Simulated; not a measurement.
# Ca2Cr2O8, PBE: a self-consistent calculation at fixed positions

Program: an electronic-structure code (development build), plane waves with its own PAW datasets. The cell is a slab in vacuum. It was generated, and needn't be a real material.

## Input

Lengths are in Å, energies in eV and positions fractional. Keys for the starting density, mixing and convergence are left out.

```yaml
crystal:
  lattice:
    - [6.172081, 0.0, 0.0]
    - [-1.711294, 5.636167, 0.0]
    - [0.0, 0.0, 11.824883]
  atoms:
    - { symbol: Ca, position: [0.843412, 0.157384, 0.142556] }
    - { symbol: Ca, position: [0.23717, 0.751054, 0.246339] }
    - { symbol: Cr, position: [0.634314, 0.365295, 0.335032] }
    - { symbol: Cr, position: [0.454335, 0.560751, 0.049343] }
    - { symbol: O, position: [0.874035, 0.46247, 0.274368] }
    - { symbol: O, position: [0.986565, 0.993914, 0.305927] }
    - { symbol: O, position: [0.523828, 0.111498, 0.274784] }
    - { symbol: O, position: [0.61427, 0.386205, 0.053791] }
    - { symbol: O, position: [0.207063, 0.438992, 0.11376] }
    - { symbol: O, position: [0.470901, 0.534319, 0.337633] }
    - { symbol: O, position: [0.572891, 0.795071, 0.114268] }
    - { symbol: O, position: [0.0804, 0.907141, 0.076882] }
kpoints:
  mp_grid: { grid: [3, 3, 1], shift: [0.0, 0.0, 0.0] }
magnetization:
  spin_polarized: true
scf:
  occupations: { method: fermi_dirac, width: 0.0545 }
hamiltonian:
  pseudopotentials: { kind: paw }
  xc: pbe
basis:
  ecutwfc: 420
```

## Result

- Free energy: -14927.2280 eV per cell, -1243.9357 eV per atom (its zero depends on the PAW datasets)
- Energy extrapolated to zero smearing: -14927.2199 eV per cell
- Valence electrons: 96
- k-points at the start of the run: 5
- Spin: collinear
- Total spin moment of the cell: about 0.0 μB

Electrons near each atom are the smooth valence density's integral over a sphere (radii in Å: Ca 1.40, Cr 1.40, O 0.95). The spheres may overlap, only waves up to 11 Å⁻¹ are summed, and the values aren't ionic charges. The spin moments are the program's own, from other spheres that don't overlap.

| Atom | Electrons | Spin moment, μB |
|---|---|---|
| Ca 1 | 8.52 | -0.01 |
| Ca 2 | 8.47 | -0.01 |
| Cr 3 | 16.28 | -0.62 |
| Cr 4 | 16.17 | -0.60 |
| O 5 | 5.77 | 0.02 |
| O 6 | 5.32 | 0.97 |
| O 7 | 5.73 | 0.02 |
| O 8 | 5.68 | 0.03 |
| O 9 | 5.69 | 0.02 |
| O 10 | 5.70 | 0.04 |
| O 11 | 5.80 | 0.01 |
| O 12 | 5.30 | 1.02 |

Long-wave Fourier components of the smooth valence density, as its integral over the cell times exp(-iG·r), in electrons:

| h k l | d, Å | Re | Im |
|---|---|---|---|
| 0 0 1 | 11.825 | 24.9 | -67.4 |
| 0 0 2 | 5.912 | -14.5 | -12.1 |
| 1 0 0 | 5.906 | -18.7 | 6.57 |
| 0 1 0 | 5.636 | -18.6 | -3.98 |
| 1 0 1 | 5.284 | 1.14 | 3.26 |
| 1 0 -1 | 5.284 | -11.3 | -13.9 |
| 0 1 1 | 5.088 | -9.94 | 15.1 |
| 0 1 -1 | 5.088 | -0.43 | -2.17 |
| 1 -1 0 | 4.840 | 3.45 | -0.92 |
| 1 -1 1 | 4.479 | 4.64 | 19.7 |
| 1 -1 -1 | 4.479 | 11.3 | 9.48 |
| 1 0 2 | 4.178 | -14.5 | -7.90 |
| 1 0 -2 | 4.178 | -0.47 | -0.40 |
| 0 1 2 | 4.080 | 0.37 | 1.35 |

This state isn't known to be the ground state.
